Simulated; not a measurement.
# DyTe, r2SCAN +U with spin-orbit coupling: a self-consistent calculation at fixed positions

Program: an electronic-structure code (development build), plane waves with its own PAW datasets. The cell is a known structure type with other elements put in, at an estimated volume. It was generated, and needn't be a real material.

## Input

Lengths are in Å, energies in eV and positions fractional. Keys for the starting density, mixing and convergence are left out.

```yaml
crystal:
  lattice:
    - [0.0, 3.16429639, 3.16429639]
    - [3.16429639, 0.0, 3.16429639]
    - [3.16429639, 3.16429639, 0.0]
  atoms:
    - { symbol: Dy, position: [0.0, 0.0, 0.0] }
    - { symbol: Te, position: [0.5, 0.5, 0.5] }
kpoints:
  mp_grid: { grid: [5, 5, 5], shift: [0.0, 0.0, 0.0] }
magnetization:
  noncollinear: true
  spin_orbit: true
scf:
  occupations: { method: fermi_dirac, width: 0.0387 }
hamiltonian:
  pseudopotentials: { kind: paw_fr }
  xc: r2scan
  hubbard:
    projectors: all-electron-ortho-atomic
    sites: [{ species: Dy, l: f, u: 7.93, j: 0.67 }]
basis:
  ecutwfc: 500
```

## Result

- Free energy: -17580.1678 eV per cell, -8790.0839 eV per atom (its zero depends on the PAW datasets)
- Energy extrapolated to zero smearing: -17580.1677 eV per cell
- Valence electrons: 36
- k-points at the start of the run: 63 (the crystal's symmetry wasn't imposed)
- Spin: spinor wavefunctions, with every site's spin moment under 0.01 μB

Electrons near each atom are the smooth valence density's integral over a sphere (radii in Å: Dy 1.40, Te 1.40). The spheres may overlap, only waves up to 11 Å⁻¹ are summed, and the values aren't ionic charges.

| Atom | Electrons |
|---|---|
| Dy 1 | 17.92 |
| Te 2 | 14.34 |

Eigenvalues of the Hubbard occupation matrices (spin and orbital together):

- Dy 1 4f: 0.00 0.00 0.00 0.00 0.99 0.99 0.99 0.99 1.00 1.00 1.00 1.00 1.00 1.00

Long-wave Fourier components of the smooth valence density, as its integral over the cell times exp(-iG·r), in electrons:

| h k l | d, Å | Re | Im |
|---|---|---|---|
| 0 1 0 | 3.654 | 3.36 | 0.00 |
| 1 0 0 | 3.654 | 3.36 | 0.00 |
| 1 1 1 | 3.654 | 3.36 | 0.00 |
| 0 0 1 | 3.654 | 3.36 | 0.00 |
| 0 1 1 | 3.164 | 23.1 | 0.00 |
| 1 0 1 | 3.164 | 23.1 | 0.00 |
| 1 1 0 | 3.164 | 23.1 | 0.00 |
| 1 1 2 | 2.237 | 16.9 | 0.00 |
| 1 2 1 | 2.237 | 16.9 | 0.00 |
| 1 -1 0 | 2.237 | 16.9 | 0.00 |
| 2 1 1 | 2.237 | 16.9 | 0.00 |
| 0 1 -1 | 2.237 | 16.9 | 0.00 |
| 1 0 -1 | 2.237 | 16.9 | 0.00 |
| 0 2 1 | 1.908 | 2.81 | 0.00 |

A later search on this cell and these settings reached a state 2538 meV per atom lower, so the state above isn't the ground state. An open f shell has many self-consistent states, and a run often ends in a higher one.
